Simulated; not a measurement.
# I2O2Cl2, PBE: a self-consistent calculation at fixed positions

Program: an electronic-structure code (development build), plane waves with its own PAW datasets. The cell is strained, with displaced atoms. It was generated, and needn't be a real material.

## Input

Lengths are in Å, energies in eV and positions fractional. Keys for the starting density, mixing and convergence are left out.

```yaml
crystal:
  lattice:
    - [4.0342, 0.061232, -0.060482]
    - [0.053068, 3.517506, -0.074684]
    - [-0.12022, -0.171288, 7.966265]
  atoms:
    - { symbol: I, position: [0.003987, 0.487703, 0.110804] }
    - { symbol: I, position: [0.511676, 0.0253, 0.883356] }
    - { symbol: O, position: [0.951366, 0.021569, 0.9553] }
    - { symbol: O, position: [0.482151, 0.499025, 0.020343] }
    - { symbol: Cl, position: [0.016791, 0.953881, 0.348248] }
    - { symbol: Cl, position: [0.511286, 0.534813, 0.655204] }
kpoints:
  mp_grid: { grid: [5, 5, 3], shift: [0.0, 0.5, 0.0] }
magnetization:
  spin_polarized: false
scf:
  occupations: { method: fermi_dirac }
  lower_state_search: "off"
hamiltonian:
  pseudopotentials: { kind: paw }
  xc: pbe
basis:
  ecutwfc: 420
```

## Result

- Free energy: -18307.9533 eV per cell, -3051.3255 eV per atom (its zero depends on the PAW datasets)
- Energy extrapolated to zero smearing: -18307.9182 eV per cell
- Valence electrons: 60
- k-points at the start of the run: 38
- Spin: not polarised

Electrons near each atom are the smooth valence density's integral over a sphere (radii in Å: I 1.40, O 0.95, Cl 1.28). The spheres may overlap, only waves up to 11 Å⁻¹ are summed, and the values aren't ionic charges.

| Atom | Electrons |
|---|---|
| I 1 | 15.41 |
| I 2 | 15.73 |
| O 3 | 5.89 |
| O 4 | 5.84 |
| Cl 5 | 6.23 |
| Cl 6 | 6.28 |

Long-wave Fourier components of the smooth valence density, as its integral over the cell times exp(-iG·r), in electrons:

| h k l | d, Å | Re | Im |
|---|---|---|---|
| 0 0 1 | 7.958 | 27.2 | 1.33 |
| 1 0 0 | 4.032 | -0.15 | 1.35 |
| 0 0 2 | 3.979 | 9.20 | 1.55 |
| 1 0 -1 | 3.639 | 1.79 | 21.7 |
| 1 0 1 | 3.555 | -1.88 | -18.7 |
| 0 1 0 | 3.514 | -0.26 | -1.18 |
| 0 1 -1 | 3.266 | -1.51 | -13.1 |
| 0 1 1 | 3.166 | 0.38 | 5.82 |
| 1 0 -2 | 2.874 | 1.38 | 10.4 |
| 1 0 2 | 2.792 | -0.95 | -8.91 |
| 0 1 -2 | 2.691 | -1.87 | -27.5 |
| 1 1 0 | 2.688 | -4.20 | 2.45 |
| 0 0 3 | 2.653 | 2.44 | 0.72 |
| 1 -1 0 | 2.611 | -4.71 | 1.54 |

This state isn't known to be the ground state.
